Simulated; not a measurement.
# Rb4F11V4, PBEsol: a self-consistent calculation at fixed positions

Program: an electronic-structure code (development build), plane waves with its own PAW datasets. The cell is a crystal's, with a point defect. It was generated, and needn't be a real material.

## Input

Lengths are in Å, energies in eV and positions fractional. Keys for the starting density, mixing and convergence are left out.

```yaml
crystal:
  lattice:
    - [4.222319, -0.010659, -4.201789]
    - [-0.015914, 8.459887, 0.005404]
    - [4.240035, -0.005255, 4.219505]
  atoms:
    - { symbol: Rb, position: [5.4e-05, 0.002165, 0.007713] }
    - { symbol: Rb, position: [0.994917, 0.502538, 0.001936] }
    - { symbol: Rb, position: [0.50496, 0.000494, 0.491638] }
    - { symbol: Rb, position: [0.492021, 0.496749, 0.510591] }
    - { symbol: F, position: [0.254078, 0.250709, 0.254596] }
    - { symbol: F, position: [0.247556, 0.750527, 0.2522] }
    - { symbol: F, position: [0.751836, 0.757949, 0.748647] }
    - { symbol: F, position: [0.248836, 0.255237, 0.756688] }
    - { symbol: F, position: [0.247202, 0.751384, 0.745223] }
    - { symbol: F, position: [0.749448, 0.245742, 0.24466] }
    - { symbol: F, position: [0.745876, 0.74379, 0.24899] }
    - { symbol: F, position: [3.1e-05, 0.999398, 0.506525] }
    - { symbol: F, position: [0.997533, 0.501134, 0.498412] }
    - { symbol: F, position: [0.50068, 0.000149, 0.997686] }
    - { symbol: F, position: [0.494107, 0.498997, 0.999558] }
    - { symbol: V, position: [0.002665, 0.254291, 0.506018], spin: 2.0 }
    - { symbol: V, position: [0.002007, 0.749053, 0.492644], spin: -2.0 }
    - { symbol: V, position: [0.495705, 0.253868, 0.001022], spin: 2.0 }
    - { symbol: V, position: [0.500975, 0.75126, 0.004764], spin: -2.0 }
kpoints:
  mp_grid: { grid: [3, 2, 3], shift: [0.0, 0.0, 0.0] }
magnetization:
  spin_polarized: true
scf:
  occupations: { method: methfessel_paxton, width: 0.0563 }
hamiltonian:
  pseudopotentials: { kind: paw }
  xc: pbesol
basis:
  ecutwfc: 420
```

## Result

- Free energy: -33228.8700 eV per cell, -1748.8879 eV per atom (its zero depends on the PAW datasets)
- Energy extrapolated to zero smearing: -33228.8700 eV per cell
- Valence electrons: 165
- k-points at the start of the run: 10
- Spin: collinear
- Total spin moment of the cell: about 1.0 μB

Electrons near each atom are the smooth valence density's integral over a sphere (radii in Å: Rb 1.40, F 0.96, V 1.40). The spheres may overlap, only waves up to 11 Å⁻¹ are summed, and the values aren't ionic charges. The spin moments are the program's own, from other spheres that don't overlap.

| Atom | Electrons | Spin moment, μB |
|---|---|---|
| Rb 1 | 7.46 | 0.01 |
| Rb 2 | 7.46 | 0.01 |
| Rb 3 | 7.46 | 0.01 |
| Rb 4 | 7.47 | 0.01 |
| F 5 | 6.71 | 0.04 |
| F 6 | 6.71 | -0.03 |
| F 7 | 6.70 | -0.02 |
| F 8 | 6.71 | 0.03 |
| F 9 | 6.70 | -0.02 |
| F 10 | 6.69 | 0.03 |
| F 11 | 6.71 | -0.03 |
| F 12 | 6.69 | 0.00 |
| F 13 | 6.71 | 0.01 |
| F 14 | 6.70 | 0.00 |
| F 15 | 6.70 | 0.01 |
| V 16 | 12.04 | 2.30 |
| V 17 | 12.20 | -2.17 |
| V 18 | 12.14 | 2.27 |
| V 19 | 12.13 | -2.20 |

Long-wave Fourier components of the smooth valence density, as its integral over the cell times exp(-iG·r), in electrons:

| h k l | d, Å | Re | Im |
|---|---|---|---|
| 0 1 0 | 8.460 | -0.49 | 6.64 |
| 0 0 1 | 5.982 | 0.03 | -7.08 |
| 1 0 0 | 5.957 | 0.00 | -7.16 |
| 0 1 -1 | 4.888 | 5.42 | -0.22 |
| 0 1 1 | 4.880 | -5.11 | -0.91 |
| 1 -1 0 | 4.879 | 6.59 | 0.35 |
| 1 1 0 | 4.862 | -6.92 | 1.45 |
| 1 0 1 | 4.231 | -35.7 | 0.88 |
| 0 2 0 | 4.230 | -35.6 | 1.38 |
| 1 0 -1 | 4.211 | -48.0 | 0.06 |
| 1 -1 1 | 3.790 | -0.20 | 6.52 |
| 1 1 1 | 3.779 | 0.09 | -5.67 |
| 1 -1 -1 | 3.772 | 1.97 | -6.78 |
| 1 1 -1 | 3.768 | 0.05 | 4.94 |

A later search on this cell and these settings reached a state 2.1 meV per atom lower, so the state above isn't the ground state.
